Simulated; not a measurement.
# Si2I2Lu, a composed functional: a self-consistent calculation at fixed positions

Program: an electronic-structure code (development build), plane waves with its own PAW datasets. The cell is a known structure type with other elements put in, at an estimated volume. It was generated, and needn't be a real material.

## Input

Lengths are in Å, energies in eV and positions fractional. Keys for the starting density, mixing and convergence are left out.

```yaml
crystal:
  lattice:
    - [0.0, 4.803612, 0.0]
    - [4.803612, 0.0, 0.0]
    - [2.401806, 2.401806, -5.839986]
  atoms:
    - { symbol: Si, position: [0.375, 0.375, 0.25] }
    - { symbol: Si, position: [0.625, 0.625, 0.75] }
    - { symbol: I, position: [0.75, 0.25, 0.5] }
    - { symbol: I, position: [0.25, 0.75, 0.5] }
    - { symbol: Lu, position: [0.0, 0.0, 0.0] }
kpoints:
  mp_grid: { grid: [4, 4, 3], shift: [0.0, 0.0, 0.0] }
magnetization:
  spin_polarized: false
scf:
  occupations: { method: fermi_dirac }
  lower_state_search: "off"
hamiltonian:
  pseudopotentials: { kind: paw }
  xc: { exchange: { pbe: 0.73, b88: 0.27 }, correlation: pbesol }
basis:
  ecutwfc: 420
```

## Result

- Free energy: -31087.3354 eV per cell, -6217.4671 eV per atom (its zero depends on the PAW datasets)
- Energy extrapolated to zero smearing: -31087.2955 eV per cell
- Valence electrons: 67
- k-points at the start of the run: 17
- Spin: not polarised

Electrons near each atom are the smooth valence density's integral over a sphere (radii in Å: Si 1.40, I 1.40, Lu 1.40). The spheres may overlap, only waves up to 11 Å⁻¹ are summed, and the values aren't ionic charges.

| Atom | Electrons |
|---|---|
| Si 1 | 3.03 |
| Si 2 | 3.03 |
| I 3 | 15.17 |
| I 4 | 15.17 |
| Lu 5 | 22.56 |

Long-wave Fourier components of the smooth valence density, as its integral over the cell times exp(-iG·r), in electrons:

| h k l | d, Å | Re | Im |
|---|---|---|---|
| 0 0 1 | 5.840 | -6.90 | 0.00 |
| 0 1 0 | 4.443 | 17.1 | 0.00 |
| 0 1 1 | 4.443 | 17.1 | 0.00 |
| 1 0 0 | 4.443 | 17.1 | 0.00 |
| 1 0 1 | 4.443 | 17.1 | 0.00 |
| 1 1 1 | 3.397 | -1.29 | 0.00 |
| 1 -1 0 | 3.397 | -1.26 | 0.00 |
| 0 1 2 | 3.025 | 18.6 | 0.00 |
| 0 1 -1 | 3.025 | 18.6 | 0.00 |
| 1 0 2 | 3.025 | 18.6 | 0.00 |
| 1 0 -1 | 3.025 | 18.6 | 0.00 |
| 1 1 0 | 2.936 | 36.7 | 0.00 |
| 1 1 2 | 2.936 | 36.7 | 0.00 |
| 1 -1 1 | 2.936 | 36.7 | 0.00 |

This state isn't known to be the ground state.
